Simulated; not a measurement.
# CrPb6K2Na, PBE: a self-consistent calculation at fixed positions

Program: an electronic-structure code (development build), plane waves with its own PAW datasets. The cell is a known structure type with other elements put in, at an estimated volume. It was generated, and needn't be a real material.

## Input

Lengths are in Å, energies in eV and positions fractional. Keys for the starting density, mixing and convergence are left out.

```yaml
crystal:
  lattice:
    - [0.0, 4.99865, 4.99865]
    - [4.99865, 0.0, 4.99865]
    - [4.99865, 4.99865, 0.0]
  atoms:
    - { symbol: Cr, position: [0.0, 0.0, 0.0] }
    - { symbol: Pb, position: [0.7707, 0.2293, 0.2293] }
    - { symbol: Pb, position: [0.2293, 0.7707, 0.2293] }
    - { symbol: Pb, position: [0.2293, 0.7707, 0.7707] }
    - { symbol: Pb, position: [0.7707, 0.2293, 0.7707] }
    - { symbol: Pb, position: [0.2293, 0.2293, 0.7707] }
    - { symbol: Pb, position: [0.7707, 0.7707, 0.2293] }
    - { symbol: K, position: [0.25, 0.25, 0.25] }
    - { symbol: K, position: [0.75, 0.75, 0.75] }
    - { symbol: Na, position: [0.5, 0.5, 0.5] }
kpoints:
  mp_grid: { grid: [3, 3, 3], shift: [0.0, 0.0, 0.0] }
magnetization:
  spin_polarized: false
scf:
  occupations: { method: fermi_dirac }
  lower_state_search: "off"
hamiltonian:
  pseudopotentials: { kind: paw }
  xc: pbe
basis:
  ecutwfc: 420
```

## Result

- Free energy: -79369.3295 eV per cell, -7936.9329 eV per atom (its zero depends on the PAW datasets)
- Energy extrapolated to zero smearing: -79369.1605 eV per cell
- Valence electrons: 125
- k-points at the start of the run: 4
- Spin: not polarised

Electrons near each atom are the smooth valence density's integral over a sphere (radii in Å: Cr 1.40, Pb 1.40, K 1.40, Na 1.40). The spheres may overlap, only waves up to 11 Å⁻¹ are summed, and the values aren't ionic charges.

| Atom | Electrons |
|---|---|
| Cr 1 | 15.14 |
| Pb 2 | 12.31 |
| Pb 3 | 12.31 |
| Pb 4 | 12.31 |
| Pb 5 | 12.31 |
| Pb 6 | 12.31 |
| Pb 7 | 12.31 |
| K 8 | 7.90 |
| K 9 | 7.90 |
| Na 10 | 8.82 |

Long-wave Fourier components of the smooth valence density, as its integral over the cell times exp(-iG·r), in electrons:

| h k l | d, Å | Re | Im |
|---|---|---|---|
| 0 0 1 | 5.772 | 13.3 | 0.00 |
| 0 1 0 | 5.772 | 13.3 | 0.00 |
| 1 0 0 | 5.772 | 13.3 | 0.00 |
| 1 1 1 | 5.772 | 13.3 | 0.00 |
| 0 1 1 | 4.999 | 28.6 | 0.00 |
| 1 0 1 | 4.999 | 28.6 | 0.00 |
| 1 1 0 | 4.999 | 28.6 | 0.00 |
| 0 1 -1 | 3.535 | 12.8 | 0.00 |
| 1 0 -1 | 3.535 | 12.8 | 0.00 |
| 1 1 2 | 3.535 | 12.8 | 0.00 |
| 1 2 1 | 3.535 | 12.8 | 0.00 |
| 1 -1 0 | 3.535 | 12.8 | 0.00 |
| 2 1 1 | 3.535 | 12.8 | 0.00 |
| 0 1 2 | 3.014 | 1.17 | 0.00 |

This state isn't known to be the ground state.
